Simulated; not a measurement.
# Ba4Ge2Ga2S2, Hartree-Fock: a self-consistent calculation at fixed positions

Program: an electronic-structure code (development build), plane waves with its own PAW datasets. The cell is a known structure type with other elements put in, at an estimated volume. It was generated, and needn't be a real material.

## Input

Lengths are in Å, energies in eV and positions fractional. Keys for the starting density, mixing and convergence are left out.

```yaml
crystal:
  lattice:
    - [7.492208, 0.0, 0.0]
    - [0.0, 4.351248, 0.0]
    - [-3.113416, 0.0, 9.109115]
  atoms:
    - { symbol: Ba, position: [0.7962, 0.25, 0.0384] }
    - { symbol: Ba, position: [0.2038, 0.75, 0.9616] }
    - { symbol: Ba, position: [0.8108, 0.25, 0.6173] }
    - { symbol: Ba, position: [0.1892, 0.75, 0.3827] }
    - { symbol: Ge, position: [0.3403, 0.25, 0.7034] }
    - { symbol: Ge, position: [0.6597, 0.75, 0.2966] }
    - { symbol: Ga, position: [0.4609, 0.25, 0.2464] }
    - { symbol: Ga, position: [0.5391, 0.75, 0.7536] }
    - { symbol: S, position: [0.185, 0.25, 0.174] }
    - { symbol: S, position: [0.815, 0.75, 0.826] }
kpoints:
  mp_grid: { grid: [2, 3, 1], shift: [0, 0, 0] }
magnetization:
  spin_polarized: false
scf:
  occupations: { method: fermi_dirac }
hamiltonian:
  pseudopotentials: { kind: paw }
  xc: hf
basis:
  ecutwfc: 420
```

## Result

The hybrid ran on the mesh above. Its free energy and density were then corrected to a 3×4×2 mesh, by adding the change that a PBE run showed between the two meshes.

- Free energy: -41311.9635 eV per cell, -4131.1963 eV per atom (its zero depends on the PAW datasets)
- Valence electrons: 106
- k-points at the start of the run: 4
- Spin: not polarised

Electrons near each atom are the smooth valence density's integral over a sphere (radii in Å: Ba 1.40, Ge 1.40, Ga 1.40, S 1.32). The spheres may overlap, only waves up to 11 Å⁻¹ are summed, and the values aren't ionic charges.

| Atom | Electrons |
|---|---|
| Ba 1 | 7.40 |
| Ba 2 | 7.40 |
| Ba 3 | 7.34 |
| Ba 4 | 7.34 |
| Ge 5 | 12.83 |
| Ge 6 | 12.83 |
| Ga 7 | 12.51 |
| Ga 8 | 12.51 |
| S 9 | 5.90 |
| S 10 | 5.90 |

Long-wave Fourier components of the smooth valence density, as its integral over the cell times exp(-iG·r), in electrons:

| h k l | d, Å | Re | Im |
|---|---|---|---|
| 0 0 1 | 9.109 | 1.89 | 0.00 |
| 1 0 0 | 7.090 | -23.0 | 0.00 |
| 1 0 -1 | 6.753 | 4.79 | 0.00 |
| 1 0 1 | 4.882 | 6.97 | 0.00 |
| 1 0 -2 | 4.561 | 34.5 | 0.00 |
| 0 0 2 | 4.555 | -34.6 | 0.00 |
| 0 1 1 | 3.926 | -1.59 | 0.00 |
| 0 1 -1 | 3.926 | 1.59 | 0.00 |
| 2 0 -1 | 3.737 | 15.7 | 0.00 |
| 1 1 0 | 3.708 | -12.3 | 0.00 |
| 1 -1 0 | 3.708 | 12.3 | 0.00 |
| 1 1 -1 | 3.658 | -3.02 | 0.00 |
| 1 -1 -1 | 3.658 | 3.02 | 0.00 |
| 2 0 0 | 3.545 | -9.91 | 0.00 |

This state isn't known to be the ground state.
